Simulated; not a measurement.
# Mn, a composed functional: a self-consistent calculation at fixed positions

Program: an electronic-structure code (development build), plane waves with its own PAW datasets. The cell is a known structure type with other elements put in, at an estimated volume. It was generated, and needn't be a real material.

## Input

Lengths are in Å, energies in eV and positions fractional. Keys for the starting density, mixing and convergence are left out.

```yaml
crystal:
  lattice:
    - [-1.51451, 1.51451, 1.51451]
    - [1.51451, -1.51451, 1.51451]
    - [1.51451, 1.51451, -1.51451]
  atoms:
    - { symbol: Mn, position: [0.0, 0.0, 0.0], spin: 3.15 }
  symmetry: { detect: false, time_reversal: true }
kpoints:
  mp_grid: { grid: [5, 5, 5], shift: [0, 0, 0] }
magnetization:
  spin_polarized: true
scf:
  occupations: { method: fermi_dirac }
hamiltonian:
  pseudopotentials: { kind: paw }
  xc: { preset: r2scan0, exx: 0.329 }
basis:
  ecutwfc: 500
```

## Result

The hybrid ran on the mesh above. Its free energy and density were then corrected to a 8×8×8 mesh, by adding the change that an r2SCAN run showed between the two meshes.

- Free energy: -3901.9571 eV per cell, -3901.9571 eV per atom (its zero depends on the PAW datasets)
- Valence electrons: 15
- k-points at the start of the run: 63
- Spin: collinear
- Total spin moment of the cell: about 3.8 μB

Electrons near each atom are the smooth valence density's integral over a sphere (radii in Å: Mn 1.40). The spheres may overlap, only waves up to 11 Å⁻¹ are summed, and the values aren't ionic charges. The spin moments are the program's own, from other spheres that don't overlap.

| Atom | Electrons | Spin moment, μB |
|---|---|---|
| Mn 1 | 14.45 | 3.97 |

Long-wave Fourier components of the smooth valence density, as its integral over the cell times exp(-iG·r), in electrons:

| h k l | d, Å | Re | Im |
|---|---|---|---|
| 0 0 1 | 2.142 | 8.01 | 0.00 |
| 0 1 0 | 2.142 | 8.01 | 0.00 |
| 0 1 -1 | 2.142 | 8.02 | 0.00 |
| 1 0 0 | 2.142 | 8.01 | 0.00 |
| 1 0 -1 | 2.142 | 8.02 | 0.00 |
| 1 -1 0 | 2.142 | 8.01 | 0.00 |
| 1 1 -1 | 1.514 | 5.42 | 0.00 |
| 1 -1 1 | 1.514 | 5.42 | 0.00 |
| 1 -1 -1 | 1.514 | 5.42 | 0.00 |
| 0 1 1 | 1.237 | 3.68 | 0.00 |
| 0 1 -2 | 1.237 | 3.68 | 0.00 |
| 0 2 -1 | 1.237 | 3.68 | 0.00 |
| 1 0 1 | 1.237 | 3.68 | 0.00 |
| 1 0 -2 | 1.237 | 3.68 | 0.00 |

This state isn't known to be the ground state.
